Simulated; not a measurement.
# Na6O5Pb, PBE: a self-consistent calculation at fixed positions

Program: an electronic-structure code (development build), plane waves with its own PAW datasets. The cell is a slab in vacuum. It was generated, and needn't be a real material.

## Input

Lengths are in Å, energies in eV and positions fractional. Keys for the starting density, mixing and convergence are left out.

```yaml
crystal:
  lattice:
    - [5.580176, 0.0, 0.0]
    - [2.825752, -5.447619, 0.0]
    - [0.0, 0.0, 20.06990626]
  atoms:
    - { symbol: Na, position: [0.921659, 0.98935, 0.48800414] }
    - { symbol: Na, position: [0.106953, 0.580908, 0.59204968] }
    - { symbol: Na, position: [0.420367, 0.983257, 0.44204039] }
    - { symbol: Na, position: [0.709265, 0.388342, 0.60146778] }
    - { symbol: O, position: [0.091997, 0.70232, 0.39853223] }
    - { symbol: O, position: [0.820565, 0.219586, 0.41028551] }
    - { symbol: O, position: [0.30642, 0.246586, 0.52578903] }
    - { symbol: O, position: [0.566436, 0.700255, 0.51383887] }
    - { symbol: O, position: [0.899685, 0.975778, 0.58704181] }
    - { symbol: Na, position: [0.918998, 0.480765, 0.45538533] }
    - { symbol: Na, position: [0.374764, 0.50326, 0.45884812] }
    - { symbol: Pb, position: [0.538176, 0.94501, 0.59295669] }
kpoints:
  mp_grid: { grid: [4, 4, 1], shift: [0.0, 0.5, 0.0] }
magnetization:
  spin_polarized: false
scf:
  occupations: { method: fermi_dirac }
hamiltonian:
  pseudopotentials: { kind: paw }
  xc: pbe
basis:
  ecutwfc: 420
```

## Result

- Free energy: -23657.5505 eV per cell, -1971.4625 eV per atom (its zero depends on the PAW datasets)
- Energy extrapolated to zero smearing: -23657.3772 eV per cell
- Valence electrons: 98
- k-points at the start of the run: 8
- Spin: not polarised

Electrons near each atom are the smooth valence density's integral over a sphere (radii in Å: Na 1.40, O 0.95, Pb 1.40). The spheres may overlap, only waves up to 11 Å⁻¹ are summed, and the values aren't ionic charges.

| Atom | Electrons |
|---|---|
| Na 1 | 8.85 |
| Na 2 | 8.46 |
| Na 3 | 8.45 |
| Na 4 | 8.31 |
| O 5 | 5.39 |
| O 6 | 5.39 |
| O 7 | 5.61 |
| O 8 | 5.64 |
| O 9 | 5.64 |
| Na 10 | 8.64 |
| Na 11 | 8.84 |
| Pb 12 | 12.24 |

Long-wave Fourier components of the smooth valence density, as the integral over the cell of the density times exp(-iG·r), in electrons:

| h k l | d, Å | Re | Im |
|---|---|---|---|
| 0 0 1 | 20.070 | -87.3 | 6.79 |
| 0 0 2 | 10.035 | 59.3 | -9.34 |
| 0 0 3 | 6.690 | -24.7 | 5.64 |
| 0 1 0 | 5.448 | 1.22 | 3.62 |
| 0 1 1 | 5.257 | -1.80 | -0.26 |
| 0 1 -1 | 5.257 | -0.08 | -5.69 |
| 0 0 4 | 5.018 | -5.02 | 3.21 |
| 1 1 0 | 4.980 | -2.56 | 6.27 |
| 1 0 0 | 4.953 | -0.33 | 5.81 |
| 1 1 1 | 4.833 | 1.57 | -9.31 |
| 1 1 -1 | 4.833 | 3.82 | -0.68 |
| 1 0 1 | 4.809 | -4.02 | -8.94 |
| 1 0 -1 | 4.809 | 5.47 | 0.35 |
| 0 1 2 | 4.788 | 1.95 | -3.18 |

This state isn't known to be the ground state.
